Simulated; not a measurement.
# Al2HgSe4, PBE: a self-consistent calculation at fixed positions

Program: an electronic-structure code (development build), plane waves with its own PAW datasets. The cell is strained, with displaced atoms. It was generated, and needn't be a real material.

## Input

Lengths are in Å, energies in eV and positions fractional. Keys for the starting density, mixing and convergence are left out.

```yaml
crystal:
  lattice:
    - [-0.019377, 5.742839, -0.000471]
    - [5.674429, -0.019377, -0.027511]
    - [2.853408, 2.862174, -5.368468]
  atoms:
    - { symbol: Al, position: [0.740221, 0.232401, 0.494009] }
    - { symbol: Hg, position: [0.064563, 0.012597, 0.934314] }
    - { symbol: Se, position: [0.384113, 0.407187, 0.724684] }
    - { symbol: Se, position: [0.56972, 0.122724, 0.28325] }
    - { symbol: Se, position: [0.870278, 0.840718, 0.758646] }
    - { symbol: Se, position: [0.135123, 0.617894, 0.276721] }
    - { symbol: Al, position: [0.460514, 0.465235, 0.061048] }
kpoints:
  mp_grid: { grid: [4, 4, 4], shift: [0.0, 0.0, 0.5] }
magnetization:
  spin_polarized: false
scf:
  occupations: { method: fermi_dirac }
  lower_state_search: "off"
hamiltonian:
  pseudopotentials: { kind: paw }
  xc: pbe
basis:
  ecutwfc: 420
```

## Result

- Free energy: -36768.1855 eV per cell, -5252.5979 eV per atom (its zero depends on the PAW datasets)
- Energy extrapolated to zero smearing: -36768.1855 eV per cell
- Valence electrons: 90
- k-points at the start of the run: 32
- Spin: not polarised

Electrons near each atom are the smooth valence density's integral over a sphere (radii in Å: Al 1.40, Hg 1.40, Se 1.40). The spheres may overlap, only waves up to 11 Å⁻¹ are summed, and the values aren't ionic charges.

| Atom | Electrons |
|---|---|
| Al 1 | 2.14 |
| Hg 2 | 18.82 |
| Se 3 | 15.22 |
| Se 4 | 15.28 |
| Se 5 | 15.18 |
| Se 6 | 15.17 |
| Al 7 | 2.44 |

Long-wave Fourier components of the smooth valence density, as its integral over the cell times exp(-iG·r), in electrons:

| h k l | d, Å | Re | Im |
|---|---|---|---|
| 0 0 1 | 5.354 | 8.70 | 6.39 |
| 1 0 1 | 5.061 | 13.0 | 3.91 |
| 1 0 0 | 5.061 | 9.41 | -9.03 |
| 0 1 1 | 5.034 | 11.5 | 5.93 |
| 0 1 0 | 4.994 | 10.8 | 0.51 |
| 1 -1 0 | 4.050 | 14.7 | -8.10 |
| 1 1 1 | 4.023 | 15.0 | -2.81 |
| 1 -1 -1 | 3.241 | 15.9 | -52.7 |
| 1 1 2 | 3.227 | 11.2 | -40.5 |
| 1 -1 1 | 3.220 | 15.3 | 45.2 |
| 1 1 0 | 3.205 | 9.11 | 38.4 |
| 0 1 2 | 3.035 | 10.0 | 9.08 |
| 1 0 2 | 3.032 | 11.3 | 9.92 |
| 1 0 -1 | 3.031 | 15.1 | -9.88 |

This state isn't known to be the ground state.
